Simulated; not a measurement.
# As4Pa2, PBE: a self-consistent calculation at fixed positions

Program: an electronic-structure code (development build), plane waves with its own PAW datasets. The cell matches entry 8000223 of the Crystallography Open Database, at 0.987 times its volume per atom.

## Input

Lengths are in Å, energies in eV and positions fractional. Keys for the starting density, mixing and convergence are left out.

```yaml
crystal:
  lattice:
    - [3.950363, 0.0, 0.0]
    - [0.0, 3.950363, 0.0]
    - [0.0, 0.0, 8.090877]
  atoms:
    - { symbol: As, position: [0.0, 0.5, 0.33] }
    - { symbol: As, position: [0.5, 0.0, 0.67] }
    - { symbol: As, position: [0.0, 0.0, 0.0] }
    - { symbol: As, position: [0.5, 0.5, 0.0] }
    - { symbol: Pa, position: [0.0, 0.5, 0.735] }
    - { symbol: Pa, position: [0.5, 0.0, 0.265] }
kpoints:
  mp_grid: { grid: [5, 5, 3], shift: [0.5, 0.5, 0.5] }
magnetization:
  spin_polarized: false
scf:
  occupations: { method: fermi_dirac }
  lower_state_search: "off"
hamiltonian:
  pseudopotentials: { kind: paw }
  xc: pbe
basis:
  ecutwfc: 420
```

## Result

- Free energy: -46725.2635 eV per cell, -7787.5439 eV per atom (its zero depends on the PAW datasets)
- Energy extrapolated to zero smearing: -46725.2007 eV per cell
- Valence electrons: 86
- k-points at the start of the run: 12
- Spin: not polarised

Electrons near each atom are the smooth valence density's integral over a sphere (radii in Å: As 1.40, Pa 1.40). The spheres may overlap, only waves up to 11 Å⁻¹ are summed, and the values aren't ionic charges.

| Atom | Electrons |
|---|---|
| As 1 | 14.30 |
| As 2 | 14.30 |
| As 3 | 14.24 |
| As 4 | 14.24 |
| Pa 5 | 9.79 |
| Pa 6 | 9.79 |

Long-wave Fourier components of the smooth valence density, as its integral over the cell times exp(-iG·r), in electrons:

| h k l | d, Å | Re | Im |
|---|---|---|---|
| 0 0 1 | 8.091 | 12.5 | 0.00 |
| 0 0 2 | 4.045 | -3.29 | 0.00 |
| 0 1 1 | 3.550 | 0.00 | 7.43 |
| 0 1 -1 | 3.550 | 0.00 | -7.43 |
| 1 0 1 | 3.550 | 0.00 | -7.43 |
| 1 0 -1 | 3.550 | 0.00 | 7.43 |
| 0 1 2 | 2.826 | 0.00 | -15.0 |
| 0 1 -2 | 2.826 | 0.00 | 15.0 |
| 1 0 2 | 2.826 | 0.00 | 15.0 |
| 1 0 -2 | 2.826 | 0.00 | -15.0 |
| 1 1 0 | 2.793 | -8.02 | 0.00 |
| 1 -1 0 | 2.793 | -8.02 | 0.00 |
| 0 0 3 | 2.697 | 39.3 | 0.00 |
| 1 1 1 | 2.640 | 27.8 | 0.00 |

This state isn't known to be the ground state.
